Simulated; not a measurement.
# As12Sn2Mn, r2SCAN: a self-consistent calculation at fixed positions

Program: an electronic-structure code (development build), plane waves with its own PAW datasets. The cell is a known structure type with other elements put in, at an estimated volume. It was generated, and needn't be a real material.

## Input

Lengths are in Å, energies in eV and positions fractional. Keys for the starting density, mixing and convergence are left out.

```yaml
crystal:
  lattice:
    - [6.122479, 0.0, 0.0]
    - [3.028467, 5.827551, 0.0]
    - [0.152275, 3.190317, 10.015289]
  atoms:
    - { symbol: As, position: [0.958, 0.2364, 0.5706] }
    - { symbol: As, position: [0.042, 0.7636, 0.4294] }
    - { symbol: As, position: [0.975, 0.2397, 0.8626] }
    - { symbol: As, position: [0.025, 0.7603, 0.1374] }
    - { symbol: Sn, position: [0.23136, 0.99248, 0.76257] }
    - { symbol: Sn, position: [0.76864, 0.00752, 0.23743] }
    - { symbol: As, position: [0.519, 0.7717, 0.9325] }
    - { symbol: As, position: [0.481, 0.2283, 0.0675] }
    - { symbol: Mn, position: [0.5, 0.5, 0.5] }
    - { symbol: As, position: [0.4715, 0.7789, 0.631] }
    - { symbol: As, position: [0.5285, 0.2211, 0.369] }
    - { symbol: As, position: [0.05, 0.7649, 0.7903] }
    - { symbol: As, position: [0.95, 0.2351, 0.2097] }
    - { symbol: As, position: [0.4104, 0.232, 0.6904] }
    - { symbol: As, position: [0.5896, 0.768, 0.3096] }
kpoints:
  mp_grid: { grid: [4, 3, 2], shift: [0.0, 0.5, 0.5] }
magnetization:
  spin_polarized: false
scf:
  occupations: { method: fermi_dirac, width: 0.0242 }
  lower_state_search: "off"
hamiltonian:
  pseudopotentials: { kind: paw }
  xc: r2scan
basis:
  ecutwfc: 500
```

## Result

- Free energy: -74325.5385 eV per cell, -4955.0359 eV per atom (its zero depends on the PAW datasets)
- Energy extrapolated to zero smearing: -74325.5241 eV per cell
- Valence electrons: 223
- k-points at the start of the run: 12
- Spin: not polarised

Electrons near each atom are the smooth valence density's integral over a sphere (radii in Å: As 1.40, Sn 1.40, Mn 1.40). The spheres may overlap, only waves up to 11 Å⁻¹ are summed, and the values aren't ionic charges.

| Atom | Electrons |
|---|---|
| As 1 | 14.04 |
| As 2 | 14.04 |
| As 3 | 14.03 |
| As 4 | 14.03 |
| Sn 5 | 13.86 |
| Sn 6 | 13.86 |
| As 7 | 14.05 |
| As 8 | 14.05 |
| Mn 9 | 14.57 |
| As 10 | 14.06 |
| As 11 | 14.06 |
| As 12 | 14.02 |
| As 13 | 14.02 |
| As 14 | 14.05 |
| As 15 | 14.05 |

Long-wave Fourier components of the smooth valence density, as its integral over the cell times exp(-iG·r), in electrons:

| h k l | d, Å | Re | Im |
|---|---|---|---|
| 0 0 1 | 10.015 | -16.2 | 0.00 |
| 0 1 1 | 5.636 | 13.2 | 0.00 |
| 0 1 0 | 5.553 | 27.4 | 0.00 |
| 1 0 0 | 5.385 | -8.47 | 0.00 |
| 1 1 0 | 5.337 | 18.9 | 0.00 |
| 1 1 1 | 5.060 | 24.3 | 0.00 |
| 1 0 -1 | 5.028 | -23.2 | 0.00 |
| 0 0 2 | 5.008 | -22.8 | 0.00 |
| 1 0 1 | 4.501 | 51.5 | 0.00 |
| 0 1 2 | 4.451 | -51.7 | 0.00 |
| 1 1 -1 | 4.424 | -50.6 | 0.00 |
| 0 1 -1 | 4.331 | 13.3 | 0.00 |
| 1 1 2 | 3.985 | 16.0 | 0.00 |
| 1 0 -2 | 3.936 | -15.2 | 0.00 |

This state isn't known to be the ground state.
